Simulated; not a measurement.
# Pt2Y, PBE +U with spin-orbit coupling: a self-consistent calculation at fixed positions

Program: an electronic-structure code (development build), plane waves with its own PAW datasets. The cell is a known structure type with other elements put in, at an estimated volume. It was generated, and needn't be a real material.

## Input

Lengths are in Å, energies in eV and positions fractional. Keys for the starting density, mixing and convergence are left out.

```yaml
crystal:
  lattice:
    - [0.0, 4.074309, 0.0]
    - [4.074309, 0.0, 0.0]
    - [2.037154, 2.037154, -4.950893]
  atoms:
    - { symbol: Pt, position: [0.75, 0.25, 0.5] }
    - { symbol: Pt, position: [0.25, 0.75, 0.5] }
    - { symbol: "Y", position: [0.0, 0.0, 0.0] }
kpoints:
  mp_grid: { grid: [5, 5, 4], shift: [0.0, 0.0, 0.5] }
magnetization:
  noncollinear: true
  spin_orbit: true
scf:
  occupations: { method: cold, width: 0.0111 }
hamiltonian:
  pseudopotentials: { kind: paw_fr }
  xc: pbe
  hubbard:
    projectors: all-electron-ortho-atomic
    sites: [{ species: Pt, l: d, u_eff: 7.72 }]
basis:
  ecutwfc: 420
```

## Result

- Free energy: -28960.5815 eV per cell, -9653.5272 eV per atom (its zero depends on the PAW datasets)
- Energy extrapolated to zero smearing: -28960.5815 eV per cell
- Valence electrons: 47
- k-points at the start of the run: 30
- Spin: spinor wavefunctions, with every site's spin moment under 0.01 μB

Electrons near each atom are the smooth valence density's integral over a sphere (radii in Å: Pt 1.40, Y 1.40). The spheres may overlap, only waves up to 11 Å⁻¹ are summed, and the values aren't ionic charges.

| Atom | Electrons |
|---|---|
| Pt 1 | 16.92 |
| Pt 2 | 16.92 |
| Y 3 | 8.52 |

Eigenvalues of the Hubbard occupation matrices (spin and orbital together):

- Pt 1 5d: 0.91 0.91 0.91 0.91 0.95 0.95 0.97 0.97 0.98 0.98
- Pt 2 5d: 0.91 0.91 0.91 0.91 0.95 0.95 0.97 0.97 0.98 0.98

Long-wave Fourier components of the smooth valence density, as the integral over the cell of the density times exp(-iG·r), in electrons:

| h k l | d, Å | Re | Im |
|---|---|---|---|
| 0 0 1 | 4.951 | -22.3 | 0.00 |
| 0 1 1 | 3.768 | 6.36 | 0.00 |
| 1 0 1 | 3.768 | 6.36 | 0.00 |
| 0 1 0 | 3.768 | 6.36 | 0.00 |
| 1 0 0 | 3.768 | 6.36 | 0.00 |
| 1 1 1 | 2.881 | -16.0 | 0.00 |
| 1 -1 0 | 2.881 | -16.0 | 0.00 |
| 0 1 2 | 2.565 | 4.25 | 0.00 |
| 0 1 -1 | 2.565 | 4.25 | 0.00 |
| 1 0 2 | 2.565 | 4.25 | 0.00 |
| 1 0 -1 | 2.565 | 4.25 | 0.00 |
| 1 1 0 | 2.490 | 22.0 | 0.00 |
| 1 1 2 | 2.490 | 22.0 | 0.00 |
| 1 -1 1 | 2.490 | 22.0 | 0.00 |

A later search on this cell and these settings reached a lower state, so the state above isn't the ground state.
